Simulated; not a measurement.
# Ga8EuCl2, a composed functional: a self-consistent calculation at fixed positions

Program: an electronic-structure code (development build), plane waves with its own PAW datasets. The cell is disordered. It was generated, and needn't be a real material.

## Input

Lengths are in Å, energies in eV and positions fractional. Keys for the starting density, mixing and convergence are left out.

```yaml
crystal:
  lattice:
    - [5.644711, -0.292353, -0.115773]
    - [0.683544, 6.520953, -0.05225]
    - [0.346622, -0.036587, 6.625275]
  atoms:
    - { symbol: Ga, position: [0.527948, 0.093274, 0.644016] }
    - { symbol: Ga, position: [0.62915, 0.409141, 0.382247] }
    - { symbol: Ga, position: [0.160187, 0.655164, 0.158634] }
    - { symbol: Ga, position: [0.623317, 0.019599, 0.040709] }
    - { symbol: Ga, position: [0.087917, 0.301901, 0.825004] }
    - { symbol: Ga, position: [0.289682, 0.601098, 0.62167] }
    - { symbol: Eu, position: [0.139892, 0.178648, 0.29626] }
    - { symbol: Cl, position: [0.887609, 0.725068, 0.483692] }
    - { symbol: Cl, position: [0.499876, 0.814925, 0.355309] }
    - { symbol: Ga, position: [0.038457, 0.895827, 0.837832] }
    - { symbol: Ga, position: [0.689053, 0.621527, 0.84054] }
kpoints:
  mp_grid: { grid: [3, 3, 3], shift: [0.0, 0.5, 0.5] }
magnetization:
  spin_polarized: false
scf:
  occupations: { method: fermi_dirac }
  lower_state_search: "off"
hamiltonian:
  pseudopotentials: { kind: paw }
  xc:
    exchange: { pbe: { weight: 1.0, kappa: 0.968, mu: 0.1354 } }
    correlation: lda
basis:
  ecutwfc: 420
```

## Result

- Free energy: -41121.5015 eV per cell, -3738.3183 eV per atom (its zero depends on the PAW datasets)
- Energy extrapolated to zero smearing: -41121.0064 eV per cell
- Valence electrons: 135
- k-points at the start of the run: 14
- Spin: not polarised

Electrons near each atom are the smooth valence density's integral over a sphere (radii in Å: Ga 1.40, Eu 1.40, Cl 1.28). The spheres may overlap, only waves up to 11 Å⁻¹ are summed, and the values aren't ionic charges.

| Atom | Electrons |
|---|---|
| Ga 1 | 11.78 |
| Ga 2 | 11.84 |
| Ga 3 | 11.82 |
| Ga 4 | 11.83 |
| Ga 5 | 11.87 |
| Ga 6 | 12.00 |
| Eu 7 | 14.74 |
| Cl 8 | 6.33 |
| Cl 9 | 6.37 |
| Ga 10 | 11.94 |
| Ga 11 | 11.78 |

Long-wave Fourier components of the smooth valence density, as its integral over the cell times exp(-iG·r), in electrons:

| h k l | d, Å | Re | Im |
|---|---|---|---|
| 0 0 1 | 6.631 | -2.56 | 7.87 |
| 0 1 0 | 6.547 | 0.28 | 4.79 |
| 1 0 0 | 5.643 | 0.11 | -7.69 |
| 0 1 -1 | 4.682 | 17.6 | 4.73 |
| 0 1 1 | 4.636 | 5.23 | 5.56 |
| 1 1 0 | 4.391 | -4.93 | 4.69 |
| 1 0 1 | 4.368 | 9.29 | 5.47 |
| 1 0 -1 | 4.230 | 18.6 | 2.33 |
| 1 -1 0 | 4.166 | 0.41 | 2.87 |
| 1 1 1 | 3.693 | -11.4 | -2.35 |
| 1 1 -1 | 3.630 | -2.86 | 6.75 |
| 1 -1 1 | 3.577 | -2.56 | 12.6 |
| 1 -1 -1 | 3.481 | 0.21 | 2.43 |
| 0 0 2 | 3.315 | -16.3 | 12.6 |

This state isn't known to be the ground state.
